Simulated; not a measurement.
# BaCoO3, PBE with spin-orbit coupling: a self-consistent calculation at fixed positions

Program: an electronic-structure code (development build), plane waves with its own PAW datasets. The cell is a known structure type with other elements put in, at an estimated volume. It was generated, and needn't be a real material.

## Input

Lengths are in Å, energies in eV and positions fractional. Keys for the starting density, mixing and convergence are left out.

```yaml
crystal:
  lattice:
    - [3.96901151, 0.0, 0.0]
    - [0.0, 3.96901151, 0.0]
    - [0.0, 0.0, 3.99223749]
  atoms:
    - { symbol: Ba, position: [0.0, 0.0, 0.0] }
    - { symbol: Co, position: [0.5, 0.5, 0.5021], spin: 3, spin_axis: [0.0, 0.0, 1.0] }
    - { symbol: O, position: [0.5, 0.5, 0.9847] }
    - { symbol: O, position: [0.5, 0.0, 0.513] }
    - { symbol: O, position: [0.0, 0.5, 0.513] }
kpoints:
  mp_grid: { grid: [5, 5, 5], shift: [0.0, 0.0, 0.5] }
magnetization:
  noncollinear: true
  spin_orbit: true
scf:
  occupations: { method: fermi_dirac, width: 0.0417 }
hamiltonian:
  pseudopotentials: { kind: paw_fr }
  xc: pbe
basis:
  ecutwfc: 420
```

## Result

- Free energy: -12783.6464 eV per cell, -2556.7293 eV per atom (its zero depends on the PAW datasets)
- Energy extrapolated to zero smearing: -12783.6364 eV per cell
- Valence electrons: 45
- k-points at the start of the run: 20
- Spin: spinor wavefunctions
- Total spin moment of the cell: about (0.0, 0.0, 2.6) μB

Electrons near each atom are the smooth valence density's integral over a sphere (radii in Å: Ba 1.40, Co 1.39, O 0.95). The spheres may overlap, only waves up to 11 Å⁻¹ are summed, and the values aren't ionic charges. The spin moments are the program's own, under a smooth weight round each atom that overlaps its neighbours', so an atom can show some of a neighbour's spin and they needn't add up to the total.

| Atom | Electrons | Spin moment (x, y, z), μB |
|---|---|---|
| Ba 1 | 7.43 | 0.00, 0.00, 0.02 |
| Co 2 | 17.02 | 0.00, 0.00, 1.86 |
| O 3 | 5.59 | 0.00, 0.00, 0.33 |
| O 4 | 5.59 | 0.00, 0.00, 0.32 |
| O 5 | 5.59 | 0.00, 0.00, 0.32 |

Long-wave Fourier components of the smooth valence density, as the integral over the cell of the density times exp(-iG·r), in electrons:

| h k l | d, Å | Re | Im |
|---|---|---|---|
| 0 0 1 | 3.992 | -13.7 | 1.52 |
| 0 1 0 | 3.969 | -13.7 | 0.00 |
| 1 0 0 | 3.969 | -13.7 | 0.00 |
| 0 1 1 | 2.815 | 10.7 | -0.57 |
| 0 1 -1 | 2.815 | 10.7 | 0.57 |
| 1 0 1 | 2.815 | 10.7 | -0.57 |
| 1 0 -1 | 2.815 | 10.7 | 0.57 |
| 1 1 0 | 2.807 | 10.7 | 0.00 |
| 1 -1 0 | 2.807 | 10.7 | 0.00 |
| 1 1 1 | 2.296 | 1.82 | -0.10 |
| 1 1 -1 | 2.296 | 1.82 | 0.10 |
| 1 -1 1 | 2.296 | 1.82 | -0.10 |
| 1 -1 -1 | 2.296 | 1.82 | 0.10 |
| 0 0 2 | 1.996 | 19.2 | -0.64 |

This state isn't known to be the ground state.
